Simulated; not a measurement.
# Cd2Cu2F8, a composed functional: a self-consistent calculation at fixed positions

Program: an electronic-structure code (development build), plane waves with its own PAW datasets. The cell is a slab in vacuum. It was generated, and needn't be a real material.

## Input

Lengths are in Å, energies in eV and positions fractional. Keys for the starting density, mixing and convergence are left out.

```yaml
crystal:
  lattice:
    - [5.352893, 0.0, 0.0]
    - [-0.021433, 5.27646, 0.0]
    - [0.0, 0.0, 21.18034741]
  atoms:
    - { symbol: Cd, position: [0.439792, 0.452996, 0.46235264] }
    - { symbol: Cd, position: [0.932162, 0.972441, 0.46628934] }
    - { symbol: Cu, position: [0.898659, 0.522305, 0.58965992] }
    - { symbol: Cu, position: [0.41254, 0.999976, 0.59868458] }
    - { symbol: F, position: [0.120603, 0.624143, 0.52592081] }
    - { symbol: F, position: [0.601923, 0.799639, 0.53026758] }
    - { symbol: F, position: [0.761151, 0.276929, 0.5288971] }
    - { symbol: F, position: [0.241731, 0.173818, 0.52691725] }
    - { symbol: F, position: [0.759234, 0.619309, 0.41011397] }
    - { symbol: F, position: [0.241956, 0.771847, 0.40699895] }
    - { symbol: F, position: [0.127917, 0.284756, 0.40131542] }
    - { symbol: F, position: [0.603087, 0.13045, 0.4064785] }
kpoints:
  mp_grid: { grid: [4, 4, 1], shift: [0.0, 0.5, 0.0] }
magnetization:
  spin_polarized: false
scf:
  occupations: { method: fermi_dirac }
  lower_state_search: "off"
hamiltonian:
  pseudopotentials: { kind: paw }
  xc: { exchange: r2scan, correlation: pbesol }
efield:
  axis: 3
  dipole_correction: true
basis:
  ecutwfc: 500
```

## Result

- Free energy: -36306.5633 eV per cell, -3025.5469 eV per atom (its zero depends on the PAW datasets)
- Energy extrapolated to zero smearing: -36306.3384 eV per cell
- Valence electrons: 134
- k-points at the start of the run: 8
- Spin: not polarised

Electrons near each atom are the smooth valence density's integral over a sphere (radii in Å: Cd 1.40, Cu 1.40, F 0.96). The spheres may overlap, only waves up to 11 Å⁻¹ are summed, and the values aren't ionic charges.

| Atom | Electrons |
|---|---|
| Cd 1 | 18.51 |
| Cd 2 | 18.41 |
| Cu 3 | 18.36 |
| Cu 4 | 18.09 |
| F 5 | 6.72 |
| F 6 | 6.69 |
| F 7 | 6.72 |
| F 8 | 6.72 |
| F 9 | 6.57 |
| F 10 | 6.55 |
| F 11 | 6.54 |
| F 12 | 6.56 |

Long-wave Fourier components of the smooth valence density, as its integral over the cell times exp(-iG·r), in electrons:

| h k l | d, Å | Re | Im |
|---|---|---|---|
| 0 0 1 | 21.180 | -121 | 1.34 |
| 0 0 2 | 10.590 | 84.9 | -1.39 |
| 0 0 3 | 7.060 | -39.5 | -0.48 |
| 1 0 0 | 5.353 | -0.83 | 0.60 |
| 0 0 4 | 5.295 | -1.26 | 3.95 |
| 0 1 0 | 5.277 | -0.91 | -1.31 |
| 1 0 1 | 5.190 | -0.72 | -1.84 |
| 1 0 -1 | 5.190 | 1.15 | -0.10 |
| 0 1 1 | 5.120 | -0.70 | 2.89 |
| 0 1 -1 | 5.120 | 3.25 | -0.18 |
| 1 0 2 | 4.777 | 2.99 | 2.56 |
| 1 0 -2 | 4.777 | -0.40 | 0.98 |
| 0 1 2 | 4.723 | 1.09 | -3.49 |
| 0 1 -2 | 4.723 | -5.17 | 0.47 |

This state isn't known to be the ground state.
